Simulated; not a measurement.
# Fe2K4S8, r2SCAN: a self-consistent calculation at fixed positions

Program: an electronic-structure code (development build), plane waves with its own PAW datasets. The cell is a known structure type with other elements put in, at an estimated volume. It was generated, and needn't be a real material.

## Input

Lengths are in Å, energies in eV and positions fractional. Keys for the starting density, mixing and convergence are left out.

```yaml
crystal:
  lattice:
    - [0.0, 6.70938209, 0.0]
    - [6.81199259, -3.35469154, 0.0]
    - [3.61194472, 0.0, -7.49168003]
  atoms:
    - { symbol: Fe, position: [0.17558, 0.35116, 0.77329] }
    - { symbol: Fe, position: [0.82442, 0.64884, 0.22671] }
    - { symbol: K, position: [0.8453, 0.6906, 0.745] }
    - { symbol: K, position: [0.1547, 0.3094, 0.255] }
    - { symbol: K, position: [0.5094, 0.0188, 0.7648] }
    - { symbol: K, position: [0.4906, 0.9812, 0.2352] }
    - { symbol: S, position: [0.3333, 0.6666, 0.6176] }
    - { symbol: S, position: [0.6667, 0.3334, 0.3824] }
    - { symbol: S, position: [0.0878, 0.1756, 0.6382] }
    - { symbol: S, position: [0.9122, 0.8244, 0.3618] }
    - { symbol: S, position: [0.3764, 0.286, 0.9215] }
    - { symbol: S, position: [0.0904, 0.714, 0.0785] }
    - { symbol: S, position: [0.6236, 0.714, 0.0785] }
    - { symbol: S, position: [0.9096, 0.286, 0.9215] }
kpoints:
  mp_grid: { grid: [3, 3, 3], shift: [0.0, 0.5, 0.5] }
magnetization:
  spin_polarized: false
scf:
  occupations: { method: fermi_dirac }
  lower_state_search: "off"
hamiltonian:
  pseudopotentials: { kind: paw }
  xc: r2scan
basis:
  ecutwfc: 500
```

## Result

- Free energy: -22395.3375 eV per cell, -1599.6670 eV per atom (its zero depends on the PAW datasets)
- Energy extrapolated to zero smearing: -22395.1733 eV per cell
- Valence electrons: 116
- k-points at the start of the run: 10
- Spin: not polarised

Electrons near each atom are the smooth valence density's integral over a sphere (radii in Å: Fe 1.40, K 1.40, S 1.32). The spheres may overlap, only waves up to 11 Å⁻¹ are summed, and the values aren't ionic charges.

| Atom | Electrons |
|---|---|
| Fe 1 | 17.47 |
| Fe 2 | 17.47 |
| K 3 | 7.87 |
| K 4 | 7.87 |
| K 5 | 7.86 |
| K 6 | 7.86 |
| S 7 | 5.47 |
| S 8 | 5.47 |
| S 9 | 5.48 |
| S 10 | 5.48 |
| S 11 | 5.55 |
| S 12 | 5.55 |
| S 13 | 5.55 |
| S 14 | 5.55 |

Long-wave Fourier components of the smooth valence density, as its integral over the cell times exp(-iG·r), in electrons:

| h k l | d, Å | Re | Im |
|---|---|---|---|
| 0 0 1 | 7.492 | 9.29 | 0.00 |
| 0 1 1 | 6.264 | 17.1 | 0.00 |
| 0 1 0 | 6.136 | -12.9 | 0.00 |
| 1 0 0 | 5.887 | 11.3 | 0.00 |
| 1 -1 0 | 5.887 | 11.3 | 0.00 |
| 1 -1 -1 | 5.183 | 21.7 | 0.00 |
| 1 0 1 | 5.183 | 21.7 | 0.00 |
| 1 0 -1 | 4.221 | -20.6 | 0.00 |
| 1 -1 1 | 4.221 | -20.6 | 0.00 |
| 0 1 2 | 4.081 | 23.7 | 0.00 |
| 0 1 -1 | 3.975 | -21.4 | 0.00 |
| 0 0 2 | 3.746 | -40.5 | 0.00 |
| 1 1 1 | 3.741 | -13.7 | 0.00 |
| 1 -2 -1 | 3.741 | -13.7 | 0.00 |

This state isn't known to be the ground state.
